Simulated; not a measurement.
# Ti2O4, a composed functional: a self-consistent calculation at fixed positions

Program: an electronic-structure code (development build), plane waves with its own PAW datasets. The cell is strained, with displaced atoms. It was generated, and needn't be a real material.

## Input

Lengths are in Å, energies in eV and positions fractional. Keys for the starting density, mixing and convergence are left out.

```yaml
crystal:
  lattice:
    - [-1.78622071, 1.87196471, 4.85784383]
    - [1.94163243, -1.90637746, 4.93329457]
    - [1.8609331, 1.98108986, -4.87152208]
  atoms:
    - { symbol: Ti, position: [0.99912383, 0.99378942, 0.99651873] }
    - { symbol: Ti, position: [0.74728994, 0.24748945, 0.4956305] }
    - { symbol: O, position: [0.17453194, 0.17688193, 0.99832548] }
    - { symbol: O, position: [0.93295404, 0.42495578, 0.50739093] }
    - { symbol: O, position: [0.5697802, 0.06808972, 0.49799289] }
    - { symbol: O, position: [0.8211348, 0.81993848, 0.99582988] }
kpoints:
  mp_grid: { grid: [5, 5, 6], shift: [0.5, 0.5, 0.5] }
magnetization:
  spin_polarized: false
scf:
  occupations: { method: fermi_dirac, width: 0.0122 }
  lower_state_search: "off"
hamiltonian:
  pseudopotentials: { kind: paw }
  xc: { exchange: r2scan, correlation: pbe }
basis:
  ecutwfc: 500
```

## Result

- Free energy: -7289.0509 eV per cell, -1214.8418 eV per atom (its zero depends on the PAW datasets)
- Energy extrapolated to zero smearing: -7289.0509 eV per cell
- Valence electrons: 48
- k-points at the start of the run: 75
- Spin: not polarised

Electrons near each atom are the smooth valence density's integral over a sphere (radii in Å: Ti 1.40, O 0.95). The spheres may overlap, only waves up to 11 Å⁻¹ are summed, and the values aren't ionic charges.

| Atom | Electrons |
|---|---|
| Ti 1 | 12.51 |
| Ti 2 | 12.46 |
| O 3 | 5.88 |
| O 4 | 5.92 |
| O 5 | 5.87 |
| O 6 | 5.92 |

Long-wave Fourier components of the smooth valence density, as its integral over the cell times exp(-iG·r), in electrons:

| h k l | d, Å | Re | Im |
|---|---|---|---|
| 1 1 -1 | 4.894 | 0.08 | 0.32 |
| 0 1 -1 | 3.593 | 12.4 | 12.7 |
| 0 1 0 | 3.581 | 12.6 | -12.0 |
| 1 0 0 | 3.574 | 12.3 | 12.3 |
| 1 0 -1 | 3.503 | 12.3 | -12.4 |
| 0 0 1 | 2.759 | 0.01 | 0.24 |
| 1 -1 0 | 2.653 | 0.00 | 0.08 |
| 1 2 -1 | 2.515 | -1.47 | -1.46 |
| 1 2 -2 | 2.499 | -2.32 | 2.01 |
| 2 1 -1 | 2.479 | -1.77 | 1.69 |
| 2 2 -2 | 2.447 | 7.87 | 0.20 |
| 2 1 -2 | 2.436 | -1.39 | -1.65 |
| 1 1 0 | 2.422 | 2.24 | 0.28 |
| 1 1 -2 | 2.385 | 2.67 | -0.28 |

This state isn't known to be the ground state.
